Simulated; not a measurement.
# Lu2Si2Au2, r2SCAN: a self-consistent calculation at fixed positions

Program: an electronic-structure code (development build), plane waves with its own PAW datasets. The cell is a known structure type with other elements put in, at an estimated volume, with no exact symmetry. It was generated, and needn't be a real material.

## Input

Lengths are in Å, energies in eV and positions fractional. Keys for the starting density, mixing and convergence are left out.

```yaml
crystal:
  lattice:
    - [2.10260521, 3.63316569, -0.02588592]
    - [-2.10980169, 3.63732069, -0.03873895]
    - [0.02153994, -0.06252918, 7.09739486]
  atoms:
    - { symbol: Lu, position: [0.972244, 0.998104, 0.002314] }
    - { symbol: Lu, position: [0.951781, 0.039718, 0.411602] }
    - { symbol: Si, position: [0.365058, 0.318134, 0.294979] }
    - { symbol: Si, position: [0.331014, 0.447658, 0.707374] }
    - { symbol: Au, position: [0.630615, 0.738143, 0.259621] }
    - { symbol: Au, position: [0.610414, 0.657107, 0.817632] }
kpoints:
  mp_grid: { grid: [5, 5, 3], shift: [0.0, 0.5, 0.5] }
magnetization:
  spin_polarized: false
scf:
  occupations: { method: fermi_dirac }
  lower_state_search: "off"
hamiltonian:
  pseudopotentials: { kind: paw }
  xc: r2scan
basis:
  ecutwfc: 500
```

## Result

- Free energy: -57090.3401 eV per cell, -9515.0567 eV per atom (its zero depends on the PAW datasets)
- Energy extrapolated to zero smearing: -57090.2993 eV per cell
- Valence electrons: 96
- k-points at the start of the run: 38
- Spin: not polarised

Electrons near each atom are the smooth valence density's integral over a sphere (radii in Å: Lu 1.40, Si 1.40, Au 1.40). The spheres may overlap, only waves up to 11 Å⁻¹ are summed, and the values aren't ionic charges.

| Atom | Electrons |
|---|---|
| Lu 1 | 23.07 |
| Lu 2 | 23.49 |
| Si 3 | 4.32 |
| Si 4 | 4.38 |
| Au 5 | 18.54 |
| Au 6 | 18.44 |

Long-wave Fourier components of the smooth valence density, as the integral over the cell of the density times exp(-iG·r), in electrons:

| h k l | d, Å | Re | Im |
|---|---|---|---|
| 0 0 1 | 7.096 | 7.76 | -13.9 |
| 0 1 0 | 3.648 | 26.7 | 18.3 |
| 1 0 0 | 3.642 | 15.2 | 24.8 |
| 1 1 0 | 3.635 | 26.6 | -15.6 |
| 0 0 2 | 3.548 | 2.33 | 28.1 |
| 0 1 -1 | 3.263 | 1.05 | 23.7 |
| 1 1 -1 | 3.259 | -0.23 | -1.10 |
| 1 0 -1 | 3.245 | -4.83 | 11.2 |
| 1 0 1 | 3.235 | 5.03 | -7.47 |
| 0 1 1 | 3.226 | 0.62 | -7.54 |
| 1 1 1 | 3.212 | 5.16 | -4.50 |
| 1 1 -2 | 2.562 | 21.9 | 4.31 |
| 0 1 -2 | 2.562 | 30.8 | -25.1 |
| 1 0 -2 | 2.546 | 43.6 | -11.9 |

This state isn't known to be the ground state.
